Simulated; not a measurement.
# Bi2Br2Te4Al2PtLi, a composed functional: a self-consistent calculation at fixed positions

Program: an electronic-structure code (development build), plane waves with its own PAW datasets. The cell is a stack of two films. It was generated, and needn't be a real material.

## Input

Lengths are in Å, energies in eV and positions fractional. Keys for the starting density, mixing and convergence are left out.

```yaml
crystal:
  lattice:
    - [4.340127, 0.067024, -0.004519]
    - [-2.112019, 3.638526, 0.112954]
    - [-0.021131, 0.597643, 20.482043]
  atoms:
    - { symbol: Bi, position: [0.131682, 0.870392, 0.042091] }
    - { symbol: Bi, position: [0.803087, 0.228288, 0.449069] }
    - { symbol: Br, position: [0.439098, 0.537483, 0.247337] }
    - { symbol: Br, position: [0.126053, 0.870121, 0.651339] }
    - { symbol: Te, position: [0.815187, 0.229465, 0.132648] }
    - { symbol: Te, position: [0.477415, 0.522923, 0.538463] }
    - { symbol: Te, position: [0.144092, 0.870014, 0.360115] }
    - { symbol: Te, position: [0.803037, 0.217336, 0.762568] }
    - { symbol: Al, position: [0.409683, 0.500283, 0.845709] }
    - { symbol: Al, position: [0.068336, 0.805021, 0.929054] }
    - { symbol: Pt, position: [0.708735, 0.153786, 0.892592] }
    - { symbol: Li, position: [0.40355, 0.49608, 0.972398] }
kpoints:
  mp_grid: { grid: [5, 5, 1], shift: [0.5, 0.0, 0.5] }
magnetization:
  spin_polarized: false
scf:
  occupations: { method: fermi_dirac, width: 0.0214 }
  lower_state_search: "off"
hamiltonian:
  pseudopotentials: { kind: paw }
  xc: { exchange: { slater: 0.11, pbe: 0.89 }, correlation: vwn5 }
basis:
  ecutwfc: 420
```

## Result

- Free energy: -72461.3651 eV per cell, -6038.4471 eV per atom (its zero depends on the PAW datasets)
- Energy extrapolated to zero smearing: -72461.3584 eV per cell
- Valence electrons: 135
- k-points at the start of the run: 13
- Spin: not polarised

Electrons near each atom are the smooth valence density's integral over a sphere (radii in Å: Bi 1.40, Br 1.40, Te 1.40, Al 1.40, Pt 1.40, Li 1.40). The spheres may overlap, only waves up to 11 Å⁻¹ are summed, and the values aren't ionic charges.

| Atom | Electrons |
|---|---|
| Bi 1 | 13.06 |
| Bi 2 | 12.80 |
| Br 3 | 5.96 |
| Br 4 | 5.98 |
| Te 5 | 13.96 |
| Te 6 | 14.03 |
| Te 7 | 14.05 |
| Te 8 | 14.03 |
| Al 9 | 2.07 |
| Al 10 | 2.55 |
| Pt 11 | 17.22 |
| Li 12 | 3.02 |

Long-wave Fourier components of the smooth valence density, as its integral over the cell times exp(-iG·r), in electrons:

| h k l | d, Å | Re | Im |
|---|---|---|---|
| 0 0 1 | 20.455 | 3.84 | 1.16 |
| 0 0 2 | 10.227 | 16.0 | 12.2 |
| 0 0 3 | 6.818 | -12.1 | -13.2 |
| 0 0 4 | 5.114 | -8.23 | -3.80 |
| 0 0 5 | 4.091 | -11.5 | 12.1 |
| 1 0 0 | 3.786 | 7.81 | 18.4 |
| 1 0 1 | 3.741 | -7.15 | 1.76 |
| 1 0 -1 | 3.705 | 21.5 | 15.7 |
| 1 -1 0 | 3.683 | -25.6 | 1.59 |
| 0 1 0 | 3.666 | 11.6 | -20.3 |
| 0 1 1 | 3.646 | 25.7 | -8.04 |
| 1 -1 -1 | 3.646 | -6.87 | 6.66 |
| 1 -1 1 | 3.605 | -24.9 | -4.54 |
| 1 0 2 | 3.583 | -11.7 | -5.61 |

This state isn't known to be the ground state.
